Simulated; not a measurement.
# B4Lu2, r2SCAN: a self-consistent calculation at fixed positions

Program: an electronic-structure code (development build), plane waves with its own PAW datasets. The cell is strained, with displaced atoms. It was generated, and needn't be a real material.

## Input

Lengths are in Å, energies in eV and positions fractional. Keys for the starting density, mixing and convergence are left out.

```yaml
crystal:
  lattice:
    - [3.152318, 0.001139, -3.597951]
    - [-1.57619, 2.729663, -0.000891]
    - [3.15576, 0.000777, 3.600964]
  atoms:
    - { symbol: B, position: [0.413549, 0.709393, 0.947498] }
    - { symbol: B, position: [0.928279, 0.669366, 0.407234] }
    - { symbol: B, position: [0.032935, 0.304867, 0.566863] }
    - { symbol: B, position: [0.64321, 0.412179, 0.110913] }
    - { symbol: Lu, position: [0.063885, 0.987624, 0.025565] }
    - { symbol: Lu, position: [0.503931, 0.986458, 0.498276] }
kpoints:
  mp_grid: { grid: [4, 7, 4], shift: [0.5, 0.5, 0.5] }
magnetization:
  spin_polarized: false
scf:
  occupations: { method: fermi_dirac, width: 0.0616 }
  lower_state_search: "off"
hamiltonian:
  pseudopotentials: { kind: paw }
  xc: r2scan
basis:
  ecutwfc: 500
```

## Result

- Free energy: -30115.9245 eV per cell, -5019.3208 eV per atom (its zero depends on the PAW datasets)
- Energy extrapolated to zero smearing: -30115.9143 eV per cell
- Valence electrons: 62
- k-points at the start of the run: 56
- Spin: not polarised

Electrons near each atom are the smooth valence density's integral over a sphere (radii in Å: B 1.15, Lu 1.40). The spheres may overlap, only waves up to 11 Å⁻¹ are summed, and the values aren't ionic charges.

| Atom | Electrons |
|---|---|
| B 1 | 3.14 |
| B 2 | 3.57 |
| B 3 | 3.25 |
| B 4 | 3.31 |
| Lu 5 | 23.53 |
| Lu 6 | 23.39 |

Long-wave Fourier components of the smooth valence density, as the integral over the cell of the density times exp(-iG·r), in electrons:

| h k l | d, Å | Re | Im |
|---|---|---|---|
| 0 0 1 | 4.354 | -0.29 | -4.53 |
| 1 0 0 | 4.351 | -0.73 | -6.48 |
| 1 0 -1 | 3.599 | 30.4 | -5.43 |
| 0 1 -1 | 2.888 | -1.04 | 2.79 |
| 1 -1 0 | 2.887 | -2.38 | -6.01 |
| 1 0 1 | 2.732 | 27.6 | -9.00 |
| 1 -1 1 | 2.730 | 26.8 | -11.5 |
| 0 1 0 | 2.730 | 29.9 | 3.17 |
| 1 0 -2 | 2.198 | -0.17 | -0.91 |
| 2 0 -1 | 2.196 | -3.33 | -7.77 |
| 0 0 2 | 2.177 | 28.0 | -4.16 |
| 0 1 -2 | 2.176 | 27.5 | 6.08 |
| 1 1 -1 | 2.175 | 28.4 | -1.92 |
| 2 0 0 | 2.175 | 24.3 | -10.2 |

This state isn't known to be the ground state.
